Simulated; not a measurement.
# Ti2O4, PBE with spin-orbit coupling: a self-consistent calculation at fixed positions

Program: an electronic-structure code (development build), plane waves with its own PAW datasets. The cell matches entry 1530151 of the Crystallography Open Database, at 1.000 times its volume per atom.

## Input

Lengths are in Å, energies in eV and positions fractional. Keys for the starting density, mixing and convergence are left out.

```yaml
crystal:
  lattice:
    - [-1.89, 1.89, 4.755]
    - [1.89, -1.89, 4.755]
    - [1.89, 1.89, -4.755]
  atoms:
    - { symbol: Ti, position: [0.0, 0.0, 0.0], spin: 1, spin_axis: [0.34649, 0.34649, -0.87172] }
    - { symbol: Ti, position: [0.75, 0.25, 0.5], spin: 1, spin_axis: [0.34649, 0.34649, -0.87172] }
    - { symbol: O, position: [0.1775, 0.1775, 0.0] }
    - { symbol: O, position: [0.9275, 0.4275, 0.5] }
    - { symbol: O, position: [0.5725, 0.0725, 0.5] }
    - { symbol: O, position: [0.8225, 0.8225, 0.0] }
kpoints:
  mp_grid: { grid: [5, 5, 7], shift: [0.0, 0.0, 0.5] }
magnetization:
  noncollinear: true
  spin_orbit: true
scf:
  occupations: { method: gaussian, width: 0.0117 }
hamiltonian:
  pseudopotentials: { kind: paw_fr }
  xc: pbe
basis:
  ecutwfc: 420
```

## Result

- Free energy: -7272.9771 eV per cell, -1212.1628 eV per atom (its zero depends on the PAW datasets)
- Energy extrapolated to zero smearing: -7272.9771 eV per cell
- Valence electrons: 48
- k-points at the start of the run: 54
- Spin: spinor wavefunctions, with every site's spin moment under 0.01 μB

Electrons near each atom are the smooth valence density's integral over a sphere (radii in Å: Ti 1.40, O 0.95). The spheres may overlap, only waves up to 11 Å⁻¹ are summed, and the values aren't ionic charges.

| Atom | Electrons |
|---|---|
| Ti 1 | 13.05 |
| Ti 2 | 13.05 |
| O 3 | 5.91 |
| O 4 | 5.91 |
| O 5 | 5.91 |
| O 6 | 5.91 |

Long-wave Fourier components of the smooth valence density, as its integral over the cell times exp(-iG·r), in electrons:

| h k l | d, Å | Re | Im |
|---|---|---|---|
| 1 0 -1 | 3.513 | 12.3 | -12.3 |
| 0 1 0 | 3.513 | 12.3 | -12.3 |
| 0 1 -1 | 3.513 | 12.3 | 12.3 |
| 1 0 0 | 3.513 | 12.3 | 12.3 |
| 2 1 -2 | 2.429 | -1.59 | -1.59 |
| 1 2 -2 | 2.429 | -1.59 | 1.59 |
| 1 2 -1 | 2.429 | -1.59 | -1.59 |
| 2 1 -1 | 2.429 | -1.59 | 1.59 |
| 2 2 -2 | 2.377 | 7.82 | 0.00 |
| 2 0 -1 | 2.330 | 2.50 | 0.00 |
| 0 2 -1 | 2.330 | 2.50 | 0.00 |
| 1 1 0 | 2.330 | 2.50 | 0.00 |
| 1 1 -2 | 2.330 | 2.50 | 0.00 |
| 1 -1 1 | 1.890 | 20.5 | 0.00 |

This state isn't known to be the ground state.
